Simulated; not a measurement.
# Mg7F16, PBE: a self-consistent calculation at fixed positions

Program: an electronic-structure code (development build), plane waves with its own PAW datasets. The cell is a crystal's, with a point defect. It was generated, and needn't be a real material.

## Input

Lengths are in Å, energies in eV and positions fractional. Keys for the starting density, mixing and convergence are left out.

```yaml
crystal:
  lattice:
    - [4.68682637, 4.68682637, 0.0]
    - [-4.68682637, 4.68682637, 0.0]
    - [0.0, 0.0, 6.18661081]
  atoms:
    - { symbol: Mg, position: [0.0, 0.0, 0.5] }
    - { symbol: Mg, position: [0.5, 0.5, 0.0] }
    - { symbol: Mg, position: [0.5, 0.5, 0.5] }
    - { symbol: Mg, position: [0.5, 0.0, 0.25] }
    - { symbol: Mg, position: [0.5, 0.0, 0.75] }
    - { symbol: Mg, position: [0.0, 0.5, 0.25] }
    - { symbol: Mg, position: [0.0, 0.5, 0.75] }
    - { symbol: F, position: [0.304, 0.0, 0.0], spin: 0.3333 }
    - { symbol: F, position: [0.304, 0.0, 0.5] }
    - { symbol: F, position: [0.804, 0.5, 0.0] }
    - { symbol: F, position: [0.804, 0.5, 0.5] }
    - { symbol: F, position: [0.696, 0.0, 0.0], spin: 0.3333 }
    - { symbol: F, position: [0.696, 0.0, 0.5] }
    - { symbol: F, position: [0.196, 0.5, 0.0] }
    - { symbol: F, position: [0.196, 0.5, 0.5] }
    - { symbol: F, position: [0.5, 0.696, 0.25] }
    - { symbol: F, position: [0.5, 0.696, 0.75] }
    - { symbol: F, position: [0.0, 0.196, 0.25], spin: 0.3333 }
    - { symbol: F, position: [0.0, 0.196, 0.75], spin: 0.3333 }
    - { symbol: F, position: [0.5, 0.304, 0.25] }
    - { symbol: F, position: [0.5, 0.304, 0.75] }
    - { symbol: F, position: [0.0, 0.804, 0.25], spin: 0.3333 }
    - { symbol: F, position: [0.0, 0.804, 0.75], spin: 0.3333 }
kpoints:
  mp_grid: { grid: [3, 3, 3], shift: [0.0, 0.0, 0.0] }
magnetization:
  spin_polarized: true
scf:
  occupations: { method: fermi_dirac, width: 0.0117 }
hamiltonian:
  pseudopotentials: { kind: paw }
  xc: pbe
basis:
  ecutwfc: 420
```

## Result

- Free energy: -26427.6000 eV per cell, -1149.0261 eV per atom (its zero depends on the PAW datasets)
- Energy extrapolated to zero smearing: -26427.5962 eV per cell
- Valence electrons: 182
- k-points at the start of the run: 8
- Spin: collinear
- Total spin moment of the cell: about 1.9 μB

Electrons near each atom are the smooth valence density's integral over a sphere (radii in Å: Mg 1.40, F 0.96). The spheres may overlap, only waves up to 11 Å⁻¹ are summed, and the values aren't ionic charges. The spin moments are the program's own, from other spheres that don't overlap.

| Atom | Electrons | Spin moment, μB |
|---|---|---|
| Mg 1 | 9.69 | 0.00 |
| Mg 2 | 9.71 | 0.00 |
| Mg 3 | 9.72 | 0.00 |
| Mg 4 | 9.71 | 0.00 |
| Mg 5 | 9.71 | 0.00 |
| Mg 6 | 9.71 | 0.00 |
| Mg 7 | 9.71 | 0.00 |
| F 8 | 6.60 | 0.30 |
| F 9 | 6.76 | 0.03 |
| F 10 | 6.76 | 0.04 |
| F 11 | 6.76 | 0.04 |
| F 12 | 6.60 | 0.30 |
| F 13 | 6.76 | 0.03 |
| F 14 | 6.76 | 0.04 |
| F 15 | 6.76 | 0.04 |
| F 16 | 6.77 | 0.01 |
| F 17 | 6.77 | 0.01 |
| F 18 | 6.62 | 0.26 |
| F 19 | 6.62 | 0.26 |
| F 20 | 6.77 | 0.01 |
| F 21 | 6.77 | 0.01 |
| F 22 | 6.62 | 0.26 |
| F 23 | 6.62 | 0.26 |

Long-wave Fourier components of the smooth valence density, as its integral over the cell times exp(-iG·r), in electrons:

| h k l | d, Å | Re | Im |
|---|---|---|---|
| 0 1 0 | 6.628 | -8.93 | 0.00 |
| 1 0 0 | 6.628 | -8.88 | 0.00 |
| 0 0 1 | 6.187 | -8.75 | 0.00 |
| 1 1 0 | 4.687 | -8.18 | 0.00 |
| 1 -1 0 | 4.687 | -8.18 | 0.00 |
| 0 1 1 | 4.523 | -8.20 | 0.00 |
| 0 1 -1 | 4.523 | -8.20 | 0.00 |
| 1 0 1 | 4.523 | -8.04 | 0.00 |
| 1 0 -1 | 4.523 | -8.04 | 0.00 |
| 1 1 1 | 3.736 | -7.60 | 0.00 |
| 1 1 -1 | 3.736 | -7.60 | 0.00 |
| 1 -1 1 | 3.736 | -7.60 | 0.00 |
| 1 -1 -1 | 3.736 | -7.60 | 0.00 |
| 0 2 0 | 3.314 | 61.6 | 0.00 |

This state isn't known to be the ground state.
